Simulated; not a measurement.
# ZnHg3Br4S4Cu4, PBE: a self-consistent calculation at fixed positions

Program: an electronic-structure code (development build), plane waves with its own PAW datasets. The cell is a crystal's, with a point defect. It was generated, and needn't be a real material.

## Input

Lengths are in Å, energies in eV and positions fractional. Keys for the starting density, mixing and convergence are left out.

```yaml
crystal:
  lattice:
    - [9.745825, -0.030278, 0.050373]
    - [-0.027782, 8.989284, 0.003698]
    - [0.020826, 0.001666, 4.03586]
  atoms:
    - { symbol: Zn, position: [0.248586, 0.217213, 0.511066] }
    - { symbol: Hg, position: [0.750496, 0.77883, 0.49994] }
    - { symbol: Br, position: [0.248792, 0.977688, 0.009573] }
    - { symbol: Br, position: [0.749136, 0.017314, 0.002833] }
    - { symbol: Hg, position: [0.495558, 0.498203, 0.505599] }
    - { symbol: Hg, position: [0.991204, 0.508694, 0.495479] }
    - { symbol: S, position: [0.486731, 0.239573, 0.51117] }
    - { symbol: S, position: [0.507369, 0.758693, 0.516055] }
    - { symbol: S, position: [0.979213, 0.758394, 0.504925] }
    - { symbol: S, position: [0.01731, 0.248573, 0.490902] }
    - { symbol: Br, position: [0.252011, 0.542596, 0.994151] }
    - { symbol: Br, position: [0.752056, 0.464781, 0.012347] }
    - { symbol: Cu, position: [0.57575, 0.205805, 0.997456] }
    - { symbol: Cu, position: [0.41727, 0.793222, 0.014988] }
    - { symbol: Cu, position: [0.070393, 0.79209, 0.000775] }
    - { symbol: Cu, position: [0.921655, 0.207255, 0.026125] }
  symmetry: { detect: false, time_reversal: true }
kpoints:
  mp_grid: { grid: [2, 2, 5], shift: [0.5, 0.5, 0.0] }
magnetization:
  spin_polarized: true
scf:
  occupations: { method: cold, width: 0.0698 }
  lower_state_search: "off"
hamiltonian:
  pseudopotentials: { kind: paw }
  xc: pbe
total_charge: 1
basis:
  ecutwfc: 420
```

## Result

- Free energy: -86013.1262 eV per cell, -5375.8204 eV per atom (its zero depends on the PAW datasets)
- Energy extrapolated to zero smearing: -86013.1286 eV per cell
- Valence electrons: 199
- k-points at the start of the run: 10
- Spin: collinear, with every site's spin moment under 0.01 μB

Electrons near each atom are the smooth valence density's integral over a sphere (radii in Å: Zn 1.40, Hg 1.40, Br 1.40, S 1.32, Cu 1.40). The spheres may overlap, only waves up to 11 Å⁻¹ are summed, and the values aren't ionic charges.

| Atom | Electrons |
|---|---|
| Zn 1 | 11.07 |
| Hg 2 | 18.71 |
| Br 3 | 6.12 |
| Br 4 | 6.14 |
| Hg 5 | 18.65 |
| Hg 6 | 18.71 |
| S 7 | 5.52 |
| S 8 | 5.55 |
| S 9 | 5.73 |
| S 10 | 5.52 |
| Br 11 | 6.03 |
| Br 12 | 6.02 |
| Cu 13 | 18.60 |
| Cu 14 | 18.64 |
| Cu 15 | 18.59 |
| Cu 16 | 18.57 |

Long-wave Fourier components of the smooth valence density, as its integral over the cell times exp(-iG·r), in electrons:

| h k l | d, Å | Re | Im |
|---|---|---|---|
| 1 0 0 | 9.745 | 0.61 | 8.07 |
| 0 1 0 | 8.989 | -11.1 | 8.70 |
| 1 -1 0 | 6.628 | -6.32 | -1.21 |
| 1 1 0 | 6.587 | 5.68 | 2.39 |
| 2 0 0 | 4.873 | 41.7 | 5.08 |
| 0 2 0 | 4.495 | -48.1 | 0.13 |
| 2 -1 0 | 4.295 | -22.9 | 2.93 |
| 2 1 0 | 4.273 | -27.3 | -7.75 |
| 1 -2 0 | 4.091 | -5.17 | -3.58 |
| 1 2 0 | 4.072 | 3.48 | -5.82 |
| 0 0 1 | 4.036 | 11.6 | -3.19 |
| 1 0 1 | 3.742 | 1.51 | -8.47 |
| 1 0 -1 | 3.715 | -1.04 | -2.62 |
| 0 1 1 | 3.683 | 39.9 | -6.34 |

This state isn't known to be the ground state.
